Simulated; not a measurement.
# O3C2, a composed functional: a self-consistent calculation at fixed positions

Program: an electronic-structure code (development build), plane waves with its own PAW datasets. The system is an isolated atom, molecule or cluster in a periodic box.

## Input

Lengths are in Å, energies in eV and positions fractional. Keys for the starting density, mixing and convergence are left out.

```yaml
crystal:
  lattice:
    - [15.726156, 0.0, 0.0]
    - [0.0, 15.726156, 0.0]
    - [0.0, 0.0, 15.726156]
  atoms:
    - { symbol: O, position: [0.5, 0.5, 0.5] }
    - { symbol: C, position: [0.5, 0.5, 0.587184052] }
    - { symbol: O, position: [0.5, 0.5, 0.660310631] }
    - { symbol: C, position: [0.5, 0.5, 0.412815948] }
    - { symbol: O, position: [0.5, 0.5, 0.339689369] }
kpoints:
  mp_grid: { grid: [1, 1, 1], shift: [0, 0, 0] }
magnetization:
  spin_polarized: false
scf:
  occupations: { method: fermi_dirac, width: 0.0726 }
hamiltonian:
  pseudopotentials: { kind: paw }
  xc:
    exchange: pbe
    correlation: pbe
    exx: { coeff: 0.195, omega: 0.128 }
basis:
  ecutwfc: 420
```

## Result

- Free energy: -2193.5646 eV per cell, -438.7129 eV per atom (its zero depends on the PAW datasets)
- Valence electrons: 26
- k-points at the start of the run: 1
- Spin: not polarised

Electrons near each atom are the smooth valence density's integral over a sphere (radii in Å: O 0.95, C 1.06). The spheres may overlap, only waves up to 11 Å⁻¹ are summed, and the values aren't ionic charges.

| Atom | Electrons |
|---|---|
| O 1 | 6.01 |
| C 2 | 5.25 |
| O 3 | 5.97 |
| C 4 | 5.25 |
| O 5 | 5.97 |

Long-wave Fourier components of the smooth valence density, as its integral over the cell times exp(-iG·r), in electrons:

| h k l | d, Å | Re | Im |
|---|---|---|---|
| 0 0 1 | 15.726 | -18.8 | 0.00 |
| 0 1 0 | 15.726 | -25.6 | 0.00 |
| 1 0 0 | 15.726 | -25.6 | 0.00 |
| 0 1 1 | 11.120 | 18.5 | 0.00 |
| 0 1 -1 | 11.120 | 18.5 | 0.00 |
| 1 0 1 | 11.120 | 18.5 | 0.00 |
| 1 0 -1 | 11.120 | 18.5 | 0.00 |
| 1 1 0 | 11.120 | 25.1 | 0.00 |
| 1 -1 0 | 11.120 | 25.1 | 0.00 |
| 1 1 1 | 9.079 | -18.2 | 0.00 |
| 1 1 -1 | 9.079 | -18.2 | 0.00 |
| 1 -1 1 | 9.079 | -18.2 | 0.00 |
| 1 -1 -1 | 9.079 | -18.2 | 0.00 |
| 0 0 2 | 7.863 | 3.97 | 0.00 |

This state isn't known to be the ground state.
